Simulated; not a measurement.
# F6PdZn, revPBE0: a self-consistent calculation at fixed positions

Program: an electronic-structure code (development build), plane waves with its own PAW datasets. The cell matches entry 1537400 of the Crystallography Open Database, at 1.045 times its volume per atom.

## Input

Lengths are in Å, energies in eV and positions fractional. Keys for the starting density, mixing and convergence are left out.

```yaml
crystal:
  lattice:
    - [2.511357, 4.349793, 0.0]
    - [-2.511357, 4.349793, 0.0]
    - [0.0, -2.899862, 4.630364]
  atoms:
    - { symbol: F, position: [0.244, 0.624, 0.775] }
    - { symbol: F, position: [0.907, 0.244, 0.775] }
    - { symbol: F, position: [0.624, 0.907, 0.775] }
    - { symbol: F, position: [0.756, 0.376, 0.225] }
    - { symbol: F, position: [0.093, 0.756, 0.225] }
    - { symbol: F, position: [0.376, 0.093, 0.225] }
    - { symbol: Pd, position: [0.0, 0.0, 0.0] }
    - { symbol: Zn, position: [0.5, 0.5, 0.5] }
kpoints:
  mp_grid: { grid: [3, 3, 2], shift: [0, 0, 0] }
magnetization:
  spin_polarized: false
scf:
  occupations: { method: fermi_dirac }
hamiltonian:
  pseudopotentials: { kind: paw }
  xc: revpbe0
basis:
  ecutwfc: 420
```

## Result

The hybrid ran on the mesh above. Its free energy and density were then corrected to a 4×4×4 mesh, by adding the change that a revPBE run showed between the two meshes.

- Free energy: -15153.6938 eV per cell, -1894.2117 eV per atom (its zero depends on the PAW datasets)
- Valence electrons: 72
- k-points at the start of the run: 10
- Spin: not polarised

Electrons near each atom are the smooth valence density's integral over a sphere (radii in Å: F 0.96, Pd 1.40, Zn 1.40). The spheres may overlap, only waves up to 11 Å⁻¹ are summed, and the values aren't ionic charges.

| Atom | Electrons |
|---|---|
| F 1 | 6.77 |
| F 2 | 6.77 |
| F 3 | 6.77 |
| F 4 | 6.77 |
| F 5 | 6.77 |
| F 6 | 6.77 |
| Pd 7 | 18.45 |
| Zn 8 | 11.05 |

Long-wave Fourier components of the smooth valence density, as its integral over the cell times exp(-iG·r), in electrons:

| h k l | d, Å | Re | Im |
|---|---|---|---|
| 0 0 1 | 4.630 | 10.5 | 0.00 |
| 0 1 0 | 4.151 | 6.13 | 0.00 |
| 1 0 0 | 4.151 | 6.13 | 0.00 |
| 1 1 -1 | 4.151 | 6.13 | 0.00 |
| 1 1 0 | 3.687 | 25.2 | 0.00 |
| 0 1 -1 | 3.687 | 25.2 | 0.00 |
| 1 0 -1 | 3.687 | 25.2 | 0.00 |
| 0 1 1 | 2.714 | 15.9 | 0.00 |
| 1 0 1 | 2.714 | 15.9 | 0.00 |
| 1 1 -2 | 2.714 | 15.9 | 0.00 |
| 1 2 -1 | 2.511 | 3.08 | 0.00 |
| 1 -1 0 | 2.511 | 3.08 | 0.00 |
| 2 1 -1 | 2.511 | 3.08 | 0.00 |
| 0 1 -2 | 2.341 | 0.96 | 0.00 |

This state isn't known to be the ground state.
